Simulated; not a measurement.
# Rh4Ba2B4, PBE: a self-consistent calculation at fixed positions

Program: an electronic-structure code (development build), plane waves with its own PAW datasets. The cell is strained, with displaced atoms. It was generated, and needn't be a real material.

## Input

Lengths are in Å, energies in eV and positions fractional. Keys for the starting density, mixing and convergence are left out.

```yaml
crystal:
  lattice:
    - [-1.938621, 1.993143, 5.677927]
    - [3.922288, 0.015604, 0.010245]
    - [0.031209, 7.863887, 0.048684]
  atoms:
    - { symbol: Rh, position: [0.47968, 0.23269, 0.642586] }
    - { symbol: Rh, position: [0.533442, 0.260705, 0.121417] }
    - { symbol: Rh, position: [0.501144, 0.732754, 0.869862] }
    - { symbol: Rh, position: [0.504318, 0.716023, 0.381552] }
    - { symbol: Ba, position: [0.981274, 0.941214, 0.982539] }
    - { symbol: Ba, position: [0.97728, 0.946814, 0.495794] }
    - { symbol: B, position: [0.611944, 0.335803, 0.848303] }
    - { symbol: B, position: [0.639516, 0.318728, 0.346995] }
    - { symbol: B, position: [0.356374, 0.675766, 0.661892] }
    - { symbol: B, position: [0.402483, 0.729835, 0.156421] }
kpoints:
  mp_grid: { grid: [3, 5, 3], shift: [0.5, 0.5, 0.0] }
magnetization:
  spin_polarized: false
scf:
  occupations: { method: fermi_dirac }
  lower_state_search: "off"
hamiltonian:
  pseudopotentials: { kind: paw }
  xc: pbe
basis:
  ecutwfc: 420
```

## Result

- Free energy: -38138.1659 eV per cell, -3813.8166 eV per atom (its zero depends on the PAW datasets)
- Energy extrapolated to zero smearing: -38138.1184 eV per cell
- Valence electrons: 100
- k-points at the start of the run: 23
- Spin: not polarised

Electrons near each atom are the smooth valence density's integral over a sphere (radii in Å: Rh 1.40, Ba 1.40, B 1.15). The spheres may overlap, only waves up to 11 Å⁻¹ are summed, and the values aren't ionic charges.

| Atom | Electrons |
|---|---|
| Rh 1 | 16.77 |
| Rh 2 | 16.79 |
| Rh 3 | 16.84 |
| Rh 4 | 16.75 |
| Ba 5 | 7.42 |
| Ba 6 | 7.40 |
| B 7 | 3.33 |
| B 8 | 3.02 |
| B 9 | 3.07 |
| B 10 | 3.04 |

Long-wave Fourier components of the smooth valence density, as its integral over the cell times exp(-iG·r), in electrons:

| h k l | d, Å | Re | Im |
|---|---|---|---|
| 0 0 1 | 7.401 | 0.78 | 2.95 |
| 1 0 0 | 5.670 | -51.6 | 3.70 |
| 1 0 1 | 5.484 | 3.40 | 1.54 |
| 1 0 -1 | 3.909 | -4.67 | 4.12 |
| 1 0 2 | 3.729 | 9.05 | 2.54 |
| 0 1 0 | 3.713 | 2.68 | 3.24 |
| 1 -1 0 | 3.701 | 9.46 | -2.58 |
| 0 0 2 | 3.701 | 4.68 | 1.65 |
| 0 1 1 | 3.485 | -0.13 | 0.71 |
| 1 -1 1 | 3.458 | -1.91 | -0.62 |
| 1 -1 -1 | 3.179 | -2.75 | -2.80 |
| 0 1 -1 | 3.174 | -0.47 | -3.28 |
| 2 0 1 | 3.009 | -4.68 | -2.76 |
| 2 0 0 | 2.835 | 44.8 | -0.85 |

This state isn't known to be the ground state.
